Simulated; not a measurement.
# Cd6Rh2, r2SCAN with spin-orbit coupling: a self-consistent calculation at fixed positions

Program: an electronic-structure code (development build), plane waves with its own PAW datasets. The cell is a known structure type with other elements put in, at an estimated volume. It was generated, and needn't be a real material.

## Input

Lengths are in Å, energies in eV and positions fractional. Keys for the starting density, mixing and convergence are left out.

```yaml
crystal:
  lattice:
    - [5.653666, 0.0, 0.0]
    - [0.0, 5.653666, 0.0]
    - [0.0, 0.0, 5.653666]
  atoms:
    - { symbol: Cd, position: [0.25, 0.0, 0.5] }
    - { symbol: Cd, position: [0.5, 0.75, 0.0] }
    - { symbol: Cd, position: [0.75, 0.0, 0.5] }
    - { symbol: Cd, position: [0.5, 0.25, 0.0] }
    - { symbol: Cd, position: [0.0, 0.5, 0.75] }
    - { symbol: Cd, position: [0.0, 0.5, 0.25] }
    - { symbol: Rh, position: [0.0, 0.0, 0.0] }
    - { symbol: Rh, position: [0.5, 0.5, 0.5] }
kpoints:
  mp_grid: { grid: [3, 3, 3], shift: [0.5, 0.5, 0.5] }
magnetization:
  noncollinear: true
  spin_orbit: true
scf:
  occupations: { method: fermi_dirac }
hamiltonian:
  pseudopotentials: { kind: paw_fr }
  xc: r2scan
basis:
  ecutwfc: 500
```

## Result

- Free energy: -62376.2217 eV per cell, -7797.0277 eV per atom (its zero depends on the PAW datasets)
- Energy extrapolated to zero smearing: -62376.1231 eV per cell
- Valence electrons: 154
- k-points at the start of the run: 4
- Spin: spinor wavefunctions, with every site's spin moment under 0.01 μB

Electrons near each atom are the smooth valence density's integral over a sphere (radii in Å: Cd 1.40, Rh 1.40). The spheres may overlap, only waves up to 11 Å⁻¹ are summed, and the values aren't ionic charges.

| Atom | Electrons |
|---|---|
| Cd 1 | 18.65 |
| Cd 2 | 18.65 |
| Cd 3 | 18.65 |
| Cd 4 | 18.65 |
| Cd 5 | 18.65 |
| Cd 6 | 18.65 |
| Rh 7 | 15.93 |
| Rh 8 | 15.93 |

Long-wave Fourier components of the smooth valence density, as its integral over the cell times exp(-iG·r), in electrons:

| h k l | d, Å | Re | Im |
|---|---|---|---|
| 0 1 1 | 3.998 | -5.37 | 0.00 |
| 0 1 -1 | 3.998 | -5.37 | 0.00 |
| 1 0 1 | 3.998 | -5.37 | 0.00 |
| 1 0 -1 | 3.998 | -5.37 | 0.00 |
| 1 1 0 | 3.998 | -5.37 | 0.00 |
| 1 -1 0 | 3.998 | -5.37 | 0.00 |
| 0 0 2 | 2.827 | 46.2 | 0.00 |
| 0 2 0 | 2.827 | 46.2 | 0.00 |
| 2 0 0 | 2.827 | 46.2 | 0.00 |
| 0 1 2 | 2.528 | 47.2 | 0.00 |
| 0 1 -2 | 2.528 | 47.2 | 0.00 |
| 0 2 1 | 2.528 | -47.2 | 0.00 |
| 0 2 -1 | 2.528 | -47.2 | 0.00 |
| 1 0 2 | 2.528 | -47.2 | 0.00 |

This state isn't known to be the ground state.
